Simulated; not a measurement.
# Ag2F8Au2, PBE: a self-consistent calculation at fixed positions

Program: an electronic-structure code (development build), plane waves with its own PAW datasets. The cell is a slab in vacuum. It was generated, and needn't be a real material.

## Input

Lengths are in Å, energies in eV and positions fractional. Keys for the starting density, mixing and convergence are left out.

```yaml
crystal:
  lattice:
    - [5.844062, 0.0, 0.0]
    - [2.949301, -10.335169, 0.0]
    - [0.0, 0.0, 19.971206]
  atoms:
    - { symbol: Ag, position: [0.28148, 0.434419, 0.44260788] }
    - { symbol: Ag, position: [0.899579, 0.194612, 0.51996944] }
    - { symbol: F, position: [0.235444, 0.203089, 0.43610591] }
    - { symbol: F, position: [0.939542, 0.798876, 0.5638941] }
    - { symbol: F, position: [0.646667, 0.038634, 0.48653633] }
    - { symbol: F, position: [0.194391, 0.959728, 0.51320714] }
    - { symbol: F, position: [0.494482, 0.343691, 0.55626305] }
    - { symbol: F, position: [0.952497, 0.425943, 0.5296437] }
    - { symbol: F, position: [0.00487, 0.661117, 0.45280581] }
    - { symbol: F, position: [0.539332, 0.586543, 0.4784868] }
    - { symbol: Au, position: [0.710343, 0.568806, 0.56072484] }
    - { symbol: Au, position: [0.096574, 0.81264, 0.48256264] }
kpoints:
  mp_grid: { grid: [3, 2, 1], shift: [0.5, 0.5, 0.0] }
magnetization:
  spin_polarized: false
scf:
  occupations: { method: fermi_dirac }
hamiltonian:
  pseudopotentials: { kind: paw }
  xc: pbe
basis:
  ecutwfc: 420
efield:
  axis: 3
  dipole_correction: true
  amplitude: -0.065
```

## Result

- Free energy: -47929.0918 eV per cell, -3994.0910 eV per atom (its zero depends on the PAW datasets)
- Energy extrapolated to zero smearing: -47928.8518 eV per cell
- Valence electrons: 132
- k-points at the start of the run: 3
- Spin: not polarised

Electrons near each atom are the smooth valence density's integral over a sphere (radii in Å: Ag 1.40, F 0.96, Au 1.40). The spheres may overlap, only waves up to 11 Å⁻¹ are summed, and the values aren't ionic charges.

| Atom | Electrons |
|---|---|
| Ag 1 | 17.61 |
| Ag 2 | 17.55 |
| F 3 | 6.49 |
| F 4 | 6.63 |
| F 5 | 6.45 |
| F 6 | 6.64 |
| F 7 | 6.52 |
| F 8 | 6.68 |
| F 9 | 6.67 |
| F 10 | 6.67 |
| Au 11 | 17.89 |
| Au 12 | 18.01 |

Long-wave Fourier components of the smooth valence density, as the integral over the cell of the density times exp(-iG·r), in electrons:

| h k l | d, Å | Re | Im |
|---|---|---|---|
| 0 0 1 | 19.971 | -126 | 1.38 |
| 0 1 0 | 10.335 | -21.7 | 0.19 |
| 0 0 2 | 9.986 | 109 | -2.35 |
| 0 1 1 | 9.179 | 17.2 | -1.07 |
| 0 1 -1 | 9.179 | 21.3 | 0.54 |
| 0 1 2 | 7.181 | -9.35 | 1.77 |
| 0 1 -2 | 7.181 | -15.4 | -0.81 |
| 0 0 3 | 6.657 | -84.2 | 2.63 |
| 1 1 0 | 5.628 | 15.1 | 6.81 |
| 1 0 0 | 5.620 | 23.9 | -1.95 |
| 0 1 3 | 5.597 | 0.56 | -2.08 |
| 0 1 -3 | 5.597 | 4.56 | 0.47 |
| 1 1 1 | 5.417 | -4.89 | -2.16 |
| 1 1 -1 | 5.417 | -26.4 | -9.99 |

This state isn't known to be the ground state.
